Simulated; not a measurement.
# B4N4, a composed functional: a self-consistent calculation at fixed positions

Program: an electronic-structure code (development build), plane waves with its own PAW datasets. The cell is strained, with displaced atoms. It was generated, and needn't be a real material.

## Input

Lengths are in Å, energies in eV and positions fractional. Keys for the starting density, mixing and convergence are left out.

```yaml
crystal:
  lattice:
    - [3.911496, 2.124631, -0.072569]
    - [-1.379529, 2.255742, -0.045462]
    - [-0.035207, -0.156689, 6.598308]
  atoms:
    - { symbol: B, position: [0.974002, 0.046169, 0.518888] }
    - { symbol: B, position: [0.496025, 0.425778, 0.519] }
    - { symbol: B, position: [0.120586, 0.46682, 0.993541] }
    - { symbol: B, position: [0.684483, 0.930855, 0.006219] }
    - { symbol: "N", position: [0.986582, 0.066027, 0.985821] }
    - { symbol: "N", position: [0.508689, 0.563604, 0.021944] }
    - { symbol: "N", position: [0.163434, 0.520419, 0.463133] }
    - { symbol: "N", position: [0.629471, 0.031765, 0.493237] }
kpoints:
  mp_grid: { grid: [4, 7, 3], shift: [0.5, 0.5, 0.0] }
magnetization:
  spin_polarized: false
scf:
  occupations: { method: fermi_dirac }
  lower_state_search: "off"
hamiltonian:
  pseudopotentials: { kind: paw }
  xc: { exchange: { pbe: 0.59, rpw86: 0.41 }, correlation: pbe }
basis:
  ecutwfc: 420
```

## Result

- Free energy: -2173.4310 eV per cell, -271.6789 eV per atom (its zero depends on the PAW datasets)
- Energy extrapolated to zero smearing: -2173.4310 eV per cell
- Valence electrons: 32
- k-points at the start of the run: 42
- Spin: not polarised

Electrons near each atom are the smooth valence density's integral over a sphere (radii in Å: B 1.15, N 1.02). The spheres may overlap, only waves up to 11 Å⁻¹ are summed, and the values aren't ionic charges.

| Atom | Electrons |
|---|---|
| B 1 | 3.50 |
| B 2 | 4.42 |
| B 3 | 4.25 |
| B 4 | 4.76 |
| N 5 | 5.68 |
| N 6 | 5.31 |
| N 7 | 5.13 |
| N 8 | 5.49 |

Long-wave Fourier components of the smooth valence density, as its integral over the cell times exp(-iG·r), in electrons:

| h k l | d, Å | Re | Im |
|---|---|---|---|
| 0 0 1 | 6.593 | 0.12 | -0.98 |
| 1 0 0 | 4.444 | -0.28 | 0.74 |
| 1 0 -1 | 3.744 | 1.82 | 0.55 |
| 1 0 1 | 3.628 | 0.61 | 1.75 |
| 0 0 2 | 3.296 | 19.9 | 0.99 |
| 1 0 -2 | 2.692 | -1.47 | -1.33 |
| 0 1 0 | 2.639 | 0.03 | -0.93 |
| 1 0 2 | 2.605 | 0.77 | 2.76 |
| 0 1 -1 | 2.482 | -0.50 | 0.00 |
| 0 1 1 | 2.420 | 0.32 | 2.08 |
| 1 -1 0 | 2.323 | 1.93 | 7.33 |
| 2 0 0 | 2.222 | 4.67 | -5.67 |
| 1 1 0 | 2.219 | 2.42 | 3.25 |
| 1 -1 1 | 2.201 | 7.24 | 0.46 |

This state isn't known to be the ground state.
